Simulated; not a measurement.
# Tb2As2, PBE +U: a self-consistent calculation at fixed positions

Program: an electronic-structure code (development build), plane waves with its own PAW datasets. The cell matches entry 1008992 of the Crystallography Open Database, at 1.012 times its volume per atom.

## Input

Lengths are in Å, energies in eV and positions fractional. Keys for the starting density, mixing and convergence are left out.

```yaml
crystal:
  lattice:
    - [0.0, 2.92405544, 2.92405544]
    - [2.92405544, 0.0, 2.92405544]
    - [5.84811088, 5.84811088, 0.0]
  atoms:
    - { symbol: Tb, position: [0.5, 0.5, 0.25] }
    - { symbol: Tb, position: [0.5, 0.5, 0.75] }
    - { symbol: As, position: [0.0, 0.0, 0.0] }
    - { symbol: As, position: [0.0, 0.0, 0.5] }
kpoints:
  mp_grid: { grid: [5, 5, 3], shift: [0.0, 0.0, 0.5] }
magnetization:
  spin_polarized: true
scf:
  occupations: { method: fermi_dirac }
hamiltonian:
  pseudopotentials: { kind: paw }
  xc: pbe
  hubbard:
    projectors: all-electron-ortho-atomic
    sites: [{ species: Tb, l: f, u_eff: 3.3 }]
basis:
  ecutwfc: 420
```

## Result

- Free energy: -29605.2376 eV per cell, -7401.3094 eV per atom (its zero depends on the PAW datasets)
- Energy extrapolated to zero smearing: -29605.2290 eV per cell
- Valence electrons: 68
- k-points at the start of the run: 24
- Spin: collinear
- Total spin moment of the cell: about 12.0 μB

Electrons near each atom are the smooth valence density's integral over a sphere (radii in Å: Tb 1.40, As 1.40). The spheres may overlap, only waves up to 11 Å⁻¹ are summed, and the values aren't ionic charges. The spin moments are the program's own, from other spheres that don't overlap.

| Atom | Electrons | Spin moment, μB |
|---|---|---|
| Tb 1 | 16.70 | 5.99 |
| Tb 2 | 16.70 | 5.99 |
| As 3 | 14.26 | -0.07 |
| As 4 | 14.26 | -0.07 |

Long-wave Fourier components of the smooth valence density, as its integral over the cell times exp(-iG·r), in electrons:

| h k l | d, Å | Re | Im |
|---|---|---|---|
| 0 1 0 | 3.376 | -3.14 | 0.00 |
| 0 0 2 | 3.376 | -3.15 | 0.00 |
| 1 0 0 | 3.376 | -3.14 | 0.00 |
| 1 1 2 | 3.376 | -3.15 | 0.00 |
| 0 1 2 | 2.924 | 42.3 | 0.00 |
| 1 0 2 | 2.924 | 42.3 | 0.00 |
| 1 1 0 | 2.924 | 42.3 | 0.00 |
| 0 1 -2 | 2.068 | 30.6 | 0.00 |
| 1 0 -2 | 2.068 | 30.6 | 0.00 |
| 1 1 4 | 2.068 | 30.6 | 0.00 |
| 1 2 2 | 2.068 | 30.6 | 0.00 |
| 1 -1 0 | 2.068 | 30.6 | 0.00 |
| 2 1 2 | 2.068 | 30.6 | 0.00 |
| 0 1 4 | 1.763 | -0.30 | 0.00 |

This state isn't known to be the ground state. An open f shell has many self-consistent states, and a run often ends in a higher one.
